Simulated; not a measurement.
# Tl2Lu4S8, a composed functional: a self-consistent calculation at fixed positions

Program: an electronic-structure code (development build), plane waves with its own PAW datasets. The cell is a known structure type with other elements put in, at an estimated volume. It was generated, and needn't be a real material.

## Input

Lengths are in Å, energies in eV and positions fractional. Keys for the starting density, mixing and convergence are left out.

```yaml
crystal:
  lattice:
    - [0.0, 5.582668, 5.582668]
    - [5.582668, 0.0, 5.582668]
    - [5.582668, 5.582668, 0.0]
  atoms:
    - { symbol: Tl, position: [0.125, 0.125, 0.125] }
    - { symbol: Tl, position: [0.875, 0.875, 0.875] }
    - { symbol: Lu, position: [0.5, 0.5, 0.5] }
    - { symbol: Lu, position: [0.0, 0.5, 0.5] }
    - { symbol: Lu, position: [0.5, 0.5, 0.0] }
    - { symbol: Lu, position: [0.5, 0.0, 0.5] }
    - { symbol: S, position: [0.2591, 0.2591, 0.2591] }
    - { symbol: S, position: [0.2773, 0.7409, 0.7409] }
    - { symbol: S, position: [0.2591, 0.2591, 0.7227] }
    - { symbol: S, position: [0.7409, 0.2773, 0.7409] }
    - { symbol: S, position: [0.7227, 0.2591, 0.2591] }
    - { symbol: S, position: [0.7409, 0.7409, 0.7409] }
    - { symbol: S, position: [0.2591, 0.7227, 0.2591] }
    - { symbol: S, position: [0.7409, 0.7409, 0.2773] }
kpoints:
  mp_grid: { grid: [3, 3, 3], shift: [0.0, 0.0, 0.0] }
magnetization:
  spin_polarized: false
scf:
  occupations: { method: fermi_dirac }
  lower_state_search: "off"
hamiltonian:
  pseudopotentials: { kind: paw }
  xc: { exchange: slater, correlation: lda }
basis:
  ecutwfc: 420
```

## Result

- Free energy: -87242.1402 eV per cell, -6231.5814 eV per atom (its zero depends on the PAW datasets)
- Energy extrapolated to zero smearing: -87242.0867 eV per cell
- Valence electrons: 174
- k-points at the start of the run: 4
- Spin: not polarised

Electrons near each atom are the smooth valence density's integral over a sphere (radii in Å: Tl 1.40, Lu 1.40, S 1.32). The spheres may overlap, only waves up to 11 Å⁻¹ are summed, and the values aren't ionic charges.

| Atom | Electrons |
|---|---|
| Tl 1 | 11.34 |
| Tl 2 | 11.34 |
| Lu 3 | 22.88 |
| Lu 4 | 22.88 |
| Lu 5 | 22.88 |
| Lu 6 | 22.88 |
| S 7 | 5.38 |
| S 8 | 5.38 |
| S 9 | 5.38 |
| S 10 | 5.38 |
| S 11 | 5.38 |
| S 12 | 5.38 |
| S 13 | 5.38 |
| S 14 | 5.38 |

Long-wave Fourier components of the smooth valence density, as its integral over the cell times exp(-iG·r), in electrons:

| h k l | d, Å | Re | Im |
|---|---|---|---|
| 0 0 1 | 6.446 | -32.9 | 0.00 |
| 0 1 0 | 6.446 | -32.9 | 0.00 |
| 1 0 0 | 6.446 | -32.9 | 0.00 |
| 1 1 1 | 6.446 | 32.9 | 0.00 |
| 0 1 -1 | 3.947 | 17.8 | 0.00 |
| 1 0 -1 | 3.947 | 17.8 | 0.00 |
| 1 1 2 | 3.947 | -17.8 | 0.00 |
| 1 2 1 | 3.947 | -17.8 | 0.00 |
| 1 -1 0 | 3.947 | 17.8 | 0.00 |
| 2 1 1 | 3.947 | -17.8 | 0.00 |
| 0 1 2 | 3.366 | -46.6 | 0.00 |
| 0 2 1 | 3.366 | -46.6 | 0.00 |
| 1 0 2 | 3.366 | -46.6 | 0.00 |
| 1 1 -1 | 3.366 | 46.6 | 0.00 |

This state isn't known to be the ground state.
